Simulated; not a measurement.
# VCl2O2H4, PBE: a self-consistent calculation at fixed positions

Program: an electronic-structure code (development build), plane waves with its own PAW datasets. The cell is a known structure type with other elements put in, at an estimated volume. It was generated, and needn't be a real material.

## Input

Lengths are in Å, energies in eV and positions fractional. Keys for the starting density, mixing and convergence are left out.

```yaml
crystal:
  lattice:
    - [3.71817394, 4.32127101, 0.0]
    - [3.71817394, -4.32127101, 0.0]
    - [0.5232035, 0.0, -3.63981703]
  atoms:
    - { symbol: V, position: [0.0, 0.0, 0.0] }
    - { symbol: Cl, position: [0.23866, 0.23866, 0.44156] }
    - { symbol: Cl, position: [0.76134, 0.76134, 0.55844] }
    - { symbol: O, position: [0.24273, 0.75727, 0.0] }
    - { symbol: O, position: [0.75727, 0.24273, 0.0] }
    - { symbol: H, position: [0.4224, 0.7704, 0.901] }
    - { symbol: H, position: [0.2296, 0.5776, 0.099] }
    - { symbol: H, position: [0.5776, 0.2296, 0.099] }
    - { symbol: H, position: [0.7704, 0.4224, 0.901] }
kpoints:
  mp_grid: { grid: [3, 3, 5], shift: [0.0, 0.0, 0.5] }
magnetization:
  spin_polarized: true
  magnetic_field: -7.04
scf:
  occupations: { method: fermi_dirac }
hamiltonian:
  pseudopotentials: { kind: paw }
  xc: pbe
basis:
  ecutwfc: 420
```

## Result

- Free energy: -6273.8687 eV per cell, -697.0965 eV per atom (its zero depends on the PAW datasets)
- Energy extrapolated to zero smearing: -6273.8670 eV per cell
- Valence electrons: 43
- k-points at the start of the run: 16
- Spin: collinear
- Total spin moment of the cell: about -3.0 μB

Electrons near each atom are the smooth valence density's integral over a sphere (radii in Å: V 1.40, Cl 1.28, O 0.95, H 0.66). The spheres may overlap, only waves up to 11 Å⁻¹ are summed, and the values aren't ionic charges. The spin moments are the program's own, from other spheres that don't overlap.

| Atom | Electrons | Spin moment, μB |
|---|---|---|
| V 1 | 12.00 | -2.19 |
| Cl 2 | 6.25 | 0.00 |
| Cl 3 | 6.25 | 0.00 |
| O 4 | 5.90 | 0.00 |
| O 5 | 5.90 | 0.00 |
| H 6 | 0.87 | 0.00 |
| H 7 | 0.87 | 0.00 |
| H 8 | 0.87 | 0.00 |
| H 9 | 0.87 | 0.00 |

Long-wave Fourier components of the smooth valence density, as its integral over the cell times exp(-iG·r), in electrons:

| h k l | d, Å | Re | Im |
|---|---|---|---|
| 0 1 0 | 5.604 | 11.3 | 0.00 |
| 1 0 0 | 5.604 | 11.3 | 0.00 |
| 1 -1 0 | 4.321 | 8.10 | 0.00 |
| 1 1 0 | 3.680 | 11.5 | 0.00 |
| 0 0 1 | 3.640 | 12.8 | 0.00 |
| 0 1 1 | 3.216 | 4.91 | 0.00 |
| 1 0 1 | 3.216 | 4.91 | 0.00 |
| 0 1 -1 | 2.912 | 10.3 | 0.00 |
| 1 0 -1 | 2.912 | 10.3 | 0.00 |
| 0 2 0 | 2.802 | -7.32 | 0.00 |
| 2 0 0 | 2.802 | -7.32 | 0.00 |
| 1 1 1 | 2.794 | 23.4 | 0.00 |
| 1 -1 1 | 2.784 | -7.24 | 0.00 |
| 1 -1 -1 | 2.784 | -7.24 | 0.00 |

This state isn't known to be the ground state.
